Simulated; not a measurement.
# PrAl2Si2, PBE: a self-consistent calculation at fixed positions

Program: an electronic-structure code (development build), plane waves with its own PAW datasets. The cell is a known structure type with other elements put in, then strained and with its atoms displaced. It was generated, and needn't be a real material.

## Input

Lengths are in Å, energies in eV and positions fractional. Keys for the starting density, mixing and convergence are left out.

```yaml
crystal:
  lattice:
    - [2.129218, 3.705267, -0.065496]
    - [-2.161773, 3.724063, -0.069987]
    - [0.00712, -0.124046, 7.136788]
  atoms:
    - { symbol: Pr, position: [0.967202, 0.980456, 0.037225] }
    - { symbol: Al, position: [0.345422, 0.349239, 0.62599] }
    - { symbol: Al, position: [0.639268, 0.669314, 0.368017] }
    - { symbol: Si, position: [0.321494, 0.315181, 0.235582] }
    - { symbol: Si, position: [0.632037, 0.676456, 0.703524] }
kpoints:
  mp_grid: { grid: [5, 5, 3], shift: [0.0, 0.5, 0.0] }
magnetization:
  spin_polarized: false
scf:
  occupations: { method: fermi_dirac }
  lower_state_search: "off"
hamiltonian:
  pseudopotentials: { kind: paw }
  xc: pbe
basis:
  ecutwfc: 420
```

## Result

- Free energy: -9281.6811 eV per cell, -1856.3362 eV per atom (its zero depends on the PAW datasets)
- Energy extrapolated to zero smearing: -9281.4244 eV per cell
- Valence electrons: 27
- k-points at the start of the run: 38
- Spin: not polarised

Electrons near each atom are the smooth valence density's integral over a sphere (radii in Å: Pr 1.40, Al 1.40, Si 1.40). The spheres may overlap, only waves up to 11 Å⁻¹ are summed, and the values aren't ionic charges.

| Atom | Electrons |
|---|---|
| Pr 1 | 10.45 |
| Al 2 | 2.06 |
| Al 3 | 2.10 |
| Si 4 | 3.44 |
| Si 5 | 3.42 |

Long-wave Fourier components of the smooth valence density, as its integral over the cell times exp(-iG·r), in electrons:

| h k l | d, Å | Re | Im |
|---|---|---|---|
| 0 0 1 | 7.133 | 6.87 | -2.74 |
| 0 1 0 | 3.729 | 4.61 | 0.93 |
| 1 1 0 | 3.713 | 4.34 | 2.01 |
| 1 0 0 | 3.701 | 3.88 | 1.13 |
| 0 0 2 | 3.567 | 3.03 | -4.49 |
| 1 1 -1 | 3.342 | 4.35 | 3.51 |
| 0 1 -1 | 3.332 | 8.34 | 1.81 |
| 1 0 -1 | 3.307 | 7.98 | 2.57 |
| 0 1 1 | 3.279 | 5.19 | -1.35 |
| 1 0 1 | 3.264 | 5.56 | -0.84 |
| 1 1 1 | 3.246 | 7.84 | 1.49 |
| 1 1 -2 | 2.619 | 3.68 | 3.05 |
| 0 1 -2 | 2.603 | 4.30 | 2.35 |
| 1 0 -2 | 2.589 | 4.21 | 2.63 |

This state isn't known to be the ground state.
